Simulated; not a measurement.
# S4SnAg2Co, PBE: a self-consistent calculation at fixed positions

Program: an electronic-structure code (development build), plane waves with its own PAW datasets. The cell is a crystal's, with a point defect. It was generated, and needn't be a real material.

## Input

Lengths are in Å, energies in eV and positions fractional. Keys for the starting density, mixing and convergence are left out.

```yaml
crystal:
  lattice:
    - [-0.030299, 5.770594, 0.053986]
    - [5.771956, -0.030299, -0.026976]
    - [2.896583, 2.818607, -5.456589]
  atoms:
    - { symbol: S, position: [0.999487, 0.000677, 0.996644] }
    - { symbol: Sn, position: [0.494884, 0.495153, 0.997459] }
    - { symbol: Ag, position: [0.236196, 0.745595, 0.515636] }
    - { symbol: Ag, position: [0.750776, 0.243325, 0.494496] }
    - { symbol: S, position: [0.383471, 0.379362, 0.744606] }
    - { symbol: S, position: [0.611805, 0.102738, 0.278167] }
    - { symbol: Co, position: [0.88727, 0.882523, 0.742612] }
    - { symbol: S, position: [0.11787, 0.628634, 0.25554] }
kpoints:
  mp_grid: { grid: [4, 4, 4], shift: [0.0, 0.0, 0.5] }
magnetization:
  spin_polarized: false
scf:
  occupations: { method: fermi_dirac, width: 0.0198 }
  lower_state_search: "off"
hamiltonian:
  pseudopotentials: { kind: paw }
  xc: pbe
basis:
  ecutwfc: 420
```

## Result

- Free energy: -29936.1409 eV per cell, -3742.0176 eV per atom (its zero depends on the PAW datasets)
- Energy extrapolated to zero smearing: -29936.1363 eV per cell
- Valence electrons: 93
- k-points at the start of the run: 32
- Spin: not polarised

Electrons near each atom are the smooth valence density's integral over a sphere (radii in Å: S 1.32, Sn 1.40, Ag 1.40, Co 1.39). The spheres may overlap, only waves up to 11 Å⁻¹ are summed, and the values aren't ionic charges.

| Atom | Electrons |
|---|---|
| S 1 | 5.07 |
| Sn 2 | 12.29 |
| Ag 3 | 18.23 |
| Ag 4 | 18.22 |
| S 5 | 5.37 |
| S 6 | 5.35 |
| Co 7 | 16.51 |
| S 8 | 5.29 |

Long-wave Fourier components of the smooth valence density, as its integral over the cell times exp(-iG·r), in electrons:

| h k l | d, Å | Re | Im |
|---|---|---|---|
| 0 0 1 | 5.469 | -18.8 | 12.1 |
| 1 0 0 | 5.143 | 2.78 | 6.51 |
| 0 1 1 | 5.124 | -16.6 | 7.08 |
| 0 1 0 | 5.085 | 1.94 | 7.34 |
| 1 0 1 | 5.064 | -13.0 | 7.07 |
| 1 -1 0 | 4.102 | -5.80 | -0.71 |
| 1 1 1 | 4.059 | -26.7 | 0.93 |
| 1 -1 -1 | 3.313 | 37.9 | -21.4 |
| 1 1 0 | 3.270 | 39.2 | 24.3 |
| 1 -1 1 | 3.251 | 38.5 | 21.4 |
| 1 1 2 | 3.249 | 36.9 | -20.7 |
| 1 0 -1 | 3.109 | -2.00 | -8.59 |
| 0 1 2 | 3.095 | -8.61 | -7.74 |
| 0 1 -1 | 3.070 | 1.62 | -7.29 |

This state isn't known to be the ground state.
